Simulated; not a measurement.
# Fe2B2Cl2, PBE: a self-consistent calculation at fixed positions

Program: an electronic-structure code (development build), plane waves with its own PAW datasets. The cell is a known structure type with other elements put in, at an estimated volume. It was generated, and needn't be a real material.

## Input

Lengths are in Å, energies in eV and positions fractional. Keys for the starting density, mixing and convergence are left out.

```yaml
crystal:
  lattice:
    - [3.67582595, 0.0, 0.0]
    - [0.0, 7.79275083, 0.0]
    - [0.0, 0.0, 3.23472704]
  atoms:
    - { symbol: Fe, position: [0.0, 0.097, 0.5], spin: 4, spin_axis: [0.0, 0.0, 1.0] }
    - { symbol: Fe, position: [0.5, 0.903, 0.0], spin: 4, spin_axis: [0.0, 0.0, 1.0] }
    - { symbol: B, position: [0.0, 0.917, 0.0] }
    - { symbol: B, position: [0.5, 0.083, 0.5] }
    - { symbol: Cl, position: [0.0, 0.305, 0.0] }
    - { symbol: Cl, position: [0.5, 0.695, 0.5] }
kpoints:
  mp_grid: { grid: [5, 3, 6], shift: [0.0, 0.5, 0.0] }
magnetization:
  noncollinear: true
  spin_orbit: false
scf:
  occupations: { method: fermi_dirac }
hamiltonian:
  pseudopotentials: { kind: paw }
  xc: pbe
basis:
  ecutwfc: 420
```

## Result

- Free energy: -11430.2990 eV per cell, -1905.0498 eV per atom (its zero depends on the PAW datasets)
- Energy extrapolated to zero smearing: -11430.2429 eV per cell
- Valence electrons: 52
- k-points at the start of the run: 24
- Spin: spinor wavefunctions, with every site's spin moment under 0.01 μB

Electrons near each atom are the smooth valence density's integral over a sphere (radii in Å: Fe 1.40, B 1.15, Cl 1.28). The spheres may overlap, only waves up to 11 Å⁻¹ are summed, and the values aren't ionic charges.

| Atom | Electrons |
|---|---|
| Fe 1 | 16.61 |
| Fe 2 | 16.61 |
| B 3 | 3.06 |
| B 4 | 3.06 |
| Cl 5 | 6.21 |
| Cl 6 | 6.21 |

Long-wave Fourier components of the smooth valence density, as its integral over the cell times exp(-iG·r), in electrons:

| h k l | d, Å | Re | Im |
|---|---|---|---|
| 0 1 0 | 7.793 | 25.0 | 0.00 |
| 0 2 0 | 3.896 | 3.77 | 0.00 |
| 1 1 0 | 3.325 | 0.00 | -19.6 |
| 1 -1 0 | 3.325 | 0.00 | 19.6 |
| 0 1 1 | 2.988 | 0.00 | 7.79 |
| 0 1 -1 | 2.988 | 0.00 | 7.79 |
| 1 2 0 | 2.674 | 0.00 | -14.5 |
| 1 -2 0 | 2.674 | 0.00 | 14.5 |
| 0 3 0 | 2.598 | -0.41 | 0.00 |
| 0 2 1 | 2.489 | 0.00 | 23.9 |
| 0 2 -1 | 2.489 | 0.00 | 23.9 |
| 1 0 1 | 2.428 | -13.4 | 0.00 |
| 1 0 -1 | 2.428 | -13.4 | 0.00 |
| 1 1 1 | 2.318 | -15.8 | 0.00 |

This state isn't known to be the ground state.
